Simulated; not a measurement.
# Ba2Mn2As2Cl2, HSE06: a self-consistent calculation at fixed positions

Program: an electronic-structure code (development build), plane waves with its own PAW datasets. The cell is a known structure type with other elements put in, at an estimated volume. It was generated, and needn't be a real material.

## Input

Lengths are in Å, energies in eV and positions fractional. Keys for the starting density, mixing and convergence are left out.

```yaml
crystal:
  lattice:
    - [4.453667, 0.0, 0.0]
    - [0.0, 4.453667, 0.0]
    - [0.0, 0.0, 10.128]
  atoms:
    - { symbol: Ba, position: [0.25, 0.25, 0.33343] }
    - { symbol: Ba, position: [0.75, 0.75, 0.66657] }
    - { symbol: Mn, position: [0.25, 0.75, 0.0] }
    - { symbol: Mn, position: [0.75, 0.25, 0.0] }
    - { symbol: As, position: [0.75, 0.75, 0.1444] }
    - { symbol: As, position: [0.25, 0.25, 0.8556] }
    - { symbol: Cl, position: [0.25, 0.75, 0.5] }
    - { symbol: Cl, position: [0.75, 0.25, 0.5] }
kpoints:
  mp_grid: { grid: [3, 3, 1], shift: [0, 0, 0] }
magnetization:
  spin_polarized: false
scf:
  occupations: { method: fermi_dirac }
hamiltonian:
  pseudopotentials: { kind: paw }
  xc: hse06
basis:
  ecutwfc: 420
```

## Result

The hybrid ran on the mesh above. Its free energy and density were then corrected to a 4×4×2 mesh, by adding the change that a PBE run showed between the two meshes.

- Free energy: -31581.8340 eV per cell, -3947.7293 eV per atom (its zero depends on the PAW datasets)
- Valence electrons: 94
- k-points at the start of the run: 3
- Spin: not polarised

Electrons near each atom are the smooth valence density's integral over a sphere (radii in Å: Ba 1.40, Mn 1.40, As 1.40, Cl 1.28). The spheres may overlap, only waves up to 11 Å⁻¹ are summed, and the values aren't ionic charges.

| Atom | Electrons |
|---|---|
| Ba 1 | 7.44 |
| Ba 2 | 7.44 |
| Mn 3 | 14.06 |
| Mn 4 | 14.06 |
| As 5 | 14.01 |
| As 6 | 14.01 |
| Cl 7 | 6.43 |
| Cl 8 | 6.43 |

Long-wave Fourier components of the smooth valence density, as its integral over the cell times exp(-iG·r), in electrons:

| h k l | d, Å | Re | Im |
|---|---|---|---|
| 0 0 1 | 10.128 | 24.6 | 0.00 |
| 0 0 2 | 5.064 | 24.3 | 0.00 |
| 0 1 1 | 4.077 | 9.62 | 0.00 |
| 0 1 -1 | 4.077 | -9.62 | 0.00 |
| 1 0 1 | 4.077 | 9.62 | 0.00 |
| 1 0 -1 | 4.077 | -9.62 | 0.00 |
| 0 0 3 | 3.376 | 2.38 | 0.00 |
| 0 1 2 | 3.344 | 28.0 | 0.00 |
| 0 1 -2 | 3.344 | -28.0 | 0.00 |
| 1 0 2 | 3.344 | 28.0 | 0.00 |
| 1 0 -2 | 3.344 | -28.0 | 0.00 |
| 1 1 0 | 3.149 | 0.53 | 0.00 |
| 1 -1 0 | 3.149 | -0.53 | 0.00 |
| 1 1 1 | 3.007 | 4.62 | 0.00 |

This state isn't known to be the ground state.
